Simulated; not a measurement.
# LaIr3B2, r2SCAN: a self-consistent calculation at fixed positions

Program: an electronic-structure code (development build), plane waves with its own PAW datasets. The cell is strained, with displaced atoms. It was generated, and needn't be a real material.

## Input

Lengths are in Å, energies in eV and positions fractional. Keys for the starting density, mixing and convergence are left out.

```yaml
crystal:
  lattice:
    - [5.535416, -0.02975, 0.119904]
    - [-2.793473, 4.821885, -0.030231]
    - [0.067404, 0.019292, 3.147236]
  atoms:
    - { symbol: La, position: [0.007878, 0.006199, 0.990109] }
    - { symbol: Ir, position: [0.492391, 0.995052, 0.494595] }
    - { symbol: Ir, position: [0.491264, 0.493338, 0.511076] }
    - { symbol: Ir, position: [0.009108, 0.500455, 0.499086] }
    - { symbol: B, position: [0.33245, 0.664918, 0.004479] }
    - { symbol: B, position: [0.656138, 0.325197, 0.01129] }
kpoints:
  mp_grid: { grid: [4, 4, 6], shift: [0.0, 0.0, 0.0] }
magnetization:
  spin_polarized: false
scf:
  occupations: { method: cold, width: 0.0184 }
  lower_state_search: "off"
hamiltonian:
  pseudopotentials: { kind: paw }
  xc: r2scan
basis:
  ecutwfc: 500
```

## Result

- Free energy: -42427.9940 eV per cell, -7071.3323 eV per atom (its zero depends on the PAW datasets)
- Energy extrapolated to zero smearing: -42427.9940 eV per cell
- Valence electrons: 68
- k-points at the start of the run: 52
- Spin: not polarised

Electrons near each atom are the smooth valence density's integral over a sphere (radii in Å: La 1.40, Ir 1.40, B 1.15). The spheres may overlap, only waves up to 11 Å⁻¹ are summed, and the values aren't ionic charges.

| Atom | Electrons |
|---|---|
| La 1 | 8.35 |
| Ir 2 | 16.33 |
| Ir 3 | 16.32 |
| Ir 4 | 16.31 |
| B 5 | 3.15 |
| B 6 | 3.02 |

Long-wave Fourier components of the smooth valence density, as its integral over the cell times exp(-iG·r), in electrons:

| h k l | d, Å | Re | Im |
|---|---|---|---|
| 1 -1 0 | 4.818 | -8.66 | 0.61 |
| 0 1 0 | 4.806 | -8.64 | -0.46 |
| 1 0 0 | 4.771 | -8.80 | -2.63 |
| 0 0 1 | 3.145 | -24.0 | 0.42 |
| 1 -2 0 | 2.786 | -3.66 | -0.03 |
| 2 -1 0 | 2.766 | -3.60 | 0.89 |
| 1 1 0 | 2.759 | -3.67 | 0.57 |
| 1 0 1 | 2.680 | 10.9 | 1.11 |
| 1 -1 1 | 2.672 | 10.8 | 0.77 |
| 0 1 1 | 2.647 | 10.7 | -0.68 |
| 0 1 -1 | 2.616 | 10.6 | 0.53 |
| 1 -1 -1 | 2.596 | 10.5 | -1.65 |
| 1 0 -1 | 2.575 | 10.1 | 1.27 |
| 2 -2 0 | 2.409 | 24.5 | -0.46 |

This state isn't known to be the ground state.
